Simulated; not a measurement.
# Pd2O2, r2SCAN: a self-consistent calculation at fixed positions

Program: an electronic-structure code (development build), plane waves with its own PAW datasets. The cell is a known structure type with other elements put in, at an estimated volume. It was generated, and needn't be a real material.

## Input

Lengths are in Å, energies in eV and positions fractional. Keys for the starting density, mixing and convergence are left out.

```yaml
crystal:
  lattice:
    - [2.30035434, 2.30035434, 0.0]
    - [-2.30035434, 2.30035434, 0.0]
    - [0.0, 0.0, 4.60070868]
  atoms:
    - { symbol: Pd, position: [0.0, 0.0, 0.0], spin: 2.0 }
    - { symbol: Pd, position: [0.5, 0.5, 0.5], spin: 2.0 }
    - { symbol: O, position: [0.0, 0.0, 0.5] }
    - { symbol: O, position: [0.5, 0.5, 0.0] }
kpoints:
  mp_grid: { grid: [6, 6, 4], shift: [0.0, 0.0, 0.0] }
magnetization:
  spin_polarized: true
scf:
  occupations: { method: gaussian, width: 0.0496 }
hamiltonian:
  pseudopotentials: { kind: paw }
  xc: r2scan
basis:
  ecutwfc: 500
```

## Result

- Free energy: -15103.6789 eV per cell, -3775.9197 eV per atom (its zero depends on the PAW datasets)
- Energy extrapolated to zero smearing: -15103.6776 eV per cell
- Valence electrons: 48
- k-points at the start of the run: 30
- Spin: collinear
- Total spin moment of the cell: about 0.3 μB

Electrons near each atom are the smooth valence density's integral over a sphere (radii in Å: Pd 1.40, O 0.95). The spheres may overlap, only waves up to 11 Å⁻¹ are summed, and the values aren't ionic charges. The spin moments are the program's own, from other spheres that don't overlap.

| Atom | Electrons | Spin moment, μB |
|---|---|---|
| Pd 1 | 17.03 | 0.10 |
| Pd 2 | 17.03 | 0.10 |
| O 3 | 5.52 | 0.03 |
| O 4 | 5.52 | 0.03 |

Long-wave Fourier components of the smooth valence density, as the integral over the cell of the density times exp(-iG·r), in electrons:

| h k l | d, Å | Re | Im |
|---|---|---|---|
| 0 1 1 | 2.656 | 12.9 | 0.00 |
| 0 1 -1 | 2.656 | 12.9 | 0.00 |
| 1 0 1 | 2.656 | 12.9 | 0.00 |
| 1 0 -1 | 2.656 | 12.9 | 0.00 |
| 0 0 2 | 2.300 | 25.0 | 0.00 |
| 1 1 0 | 2.300 | 25.0 | 0.00 |
| 1 -1 0 | 2.300 | 25.0 | 0.00 |
| 0 2 0 | 1.627 | 14.5 | 0.00 |
| 1 1 2 | 1.627 | 14.5 | 0.00 |
| 1 1 -2 | 1.627 | 14.5 | 0.00 |
| 1 -1 2 | 1.627 | 14.5 | 0.00 |
| 1 -1 -2 | 1.627 | 14.5 | 0.00 |
| 2 0 0 | 1.627 | 14.5 | 0.00 |
| 0 1 3 | 1.387 | 3.94 | 0.00 |

This state isn't known to be the ground state.
